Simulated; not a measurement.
# Bi4Cu4S8, PBEsol +U: a self-consistent calculation at fixed positions

Program: an electronic-structure code (development build), plane waves with its own PAW datasets. The cell is a slab in vacuum. It was generated, and needn't be a real material.

## Input

Lengths are in Å, energies in eV and positions fractional. Keys for the starting density, mixing and convergence are left out.

```yaml
crystal:
  lattice:
    - [3.976822, 0.0, 0.0]
    - [-0.036781, -6.387055, 0.0]
    - [0.0, 0.0, 27.123994]
  atoms:
    - { symbol: Bi, position: [0.251364, 0.230526, 0.110408], spin: 0.55 }
    - { symbol: Bi, position: [0.722312, 0.250763, 0.384158], spin: 0.55 }
    - { symbol: Bi, position: [0.243924, 0.711821, 0.313248], spin: 0.55 }
    - { symbol: Bi, position: [0.740403, 0.776796, 0.043245], spin: 0.55 }
    - { symbol: Cu, position: [0.222462, 0.216474, 0.52968], spin: 0.55 }
    - { symbol: Cu, position: [0.730097, 0.238769, 0.255422], spin: 0.55 }
    - { symbol: Cu, position: [0.225291, 0.712463, 0.443136], spin: 0.55 }
    - { symbol: Cu, position: [0.732725, 0.740768, 0.167567], spin: 0.55 }
    - { symbol: S, position: [0.215652, 0.856879, 0.526709], spin: 0.55 }
    - { symbol: S, position: [0.739935, 0.602691, 0.253588], spin: 0.55 }
    - { symbol: S, position: [0.239271, 0.355965, 0.444456], spin: 0.55 }
    - { symbol: S, position: [0.750264, 0.121004, 0.169428], spin: 0.55 }
    - { symbol: S, position: [0.237832, 0.618252, 0.127525], spin: 0.55 }
    - { symbol: S, position: [0.725208, 0.847324, 0.40504], spin: 0.55 }
    - { symbol: S, position: [0.240035, 0.095639, 0.297371], spin: 0.55 }
    - { symbol: S, position: [0.737748, 0.374182, 0.020178], spin: 0.55 }
kpoints:
  mp_grid: { grid: [5, 3, 1], shift: [0.0, 0.0, 0.0] }
magnetization:
  spin_polarized: true
scf:
  occupations: { method: gaussian, width: 0.0395 }
  lower_state_search: "off"
hamiltonian:
  pseudopotentials: { kind: paw }
  xc: pbesol
  hubbard:
    projectors: all-electron-ortho-atomic
    sites: [{ species: Cu, l: d, u: 1.94, j: 0.58 }]
basis:
  ecutwfc: 420
```

## Result

- Free energy: -82400.5827 eV per cell, -5150.0364 eV per atom (its zero depends on the PAW datasets)
- Valence electrons: 184
- Spin: collinear
- Total spin moment of the cell: about 1.0 μB

Electrons near each atom are the smooth valence density's integral over a sphere (radii in Å: Bi 1.40, Cu 1.40, S 1.32). The spheres may overlap, only waves up to 11 Å⁻¹ are summed, and the values aren't ionic charges. The spin moments are the program's own, from other spheres that don't overlap.

| Atom | Electrons | Spin moment, μB |
|---|---|---|
| Bi 1 | 12.72 | 0.00 |
| Bi 2 | 12.68 | 0.00 |
| Bi 3 | 12.73 | 0.00 |
| Bi 4 | 12.58 | -0.01 |
| Cu 5 | 18.14 | 0.09 |
| Cu 6 | 18.43 | 0.00 |
| Cu 7 | 18.52 | 0.11 |
| Cu 8 | 18.42 | 0.00 |
| S 9 | 5.03 | 0.43 |
| S 10 | 5.30 | 0.00 |
| S 11 | 5.30 | 0.01 |
| S 12 | 5.29 | 0.00 |
| S 13 | 5.29 | 0.00 |
| S 14 | 5.23 | 0.04 |
| S 15 | 5.29 | 0.00 |
| S 16 | 5.04 | 0.00 |

Long-wave Fourier components of the smooth valence density, as its integral over the cell times exp(-iG·r), in electrons:

| h k l | d, Å | Re | Im |
|---|---|---|---|
| 0 0 1 | 27.124 | -24.0 | -102 |
| 0 0 2 | 13.562 | 13.7 | -7.87 |
| 0 0 3 | 9.041 | -23.7 | -19.8 |
| 0 0 4 | 6.781 | 11.4 | -4.43 |
| 0 1 0 | 6.387 | -0.12 | 0.23 |
| 0 1 1 | 6.217 | 0.52 | 14.2 |
| 0 1 -1 | 6.217 | -8.91 | 8.28 |
| 0 1 2 | 5.778 | -1.37 | -0.82 |
| 0 1 -2 | 5.778 | 2.78 | 8.21 |
| 0 0 5 | 5.425 | -9.09 | -5.08 |
| 0 1 3 | 5.217 | 19.9 | 6.62 |
| 0 1 -3 | 5.217 | -27.4 | -6.72 |
| 0 1 4 | 4.649 | -23.1 | -20.3 |
| 0 1 -4 | 4.649 | 23.6 | -3.57 |

This state isn't known to be the ground state.
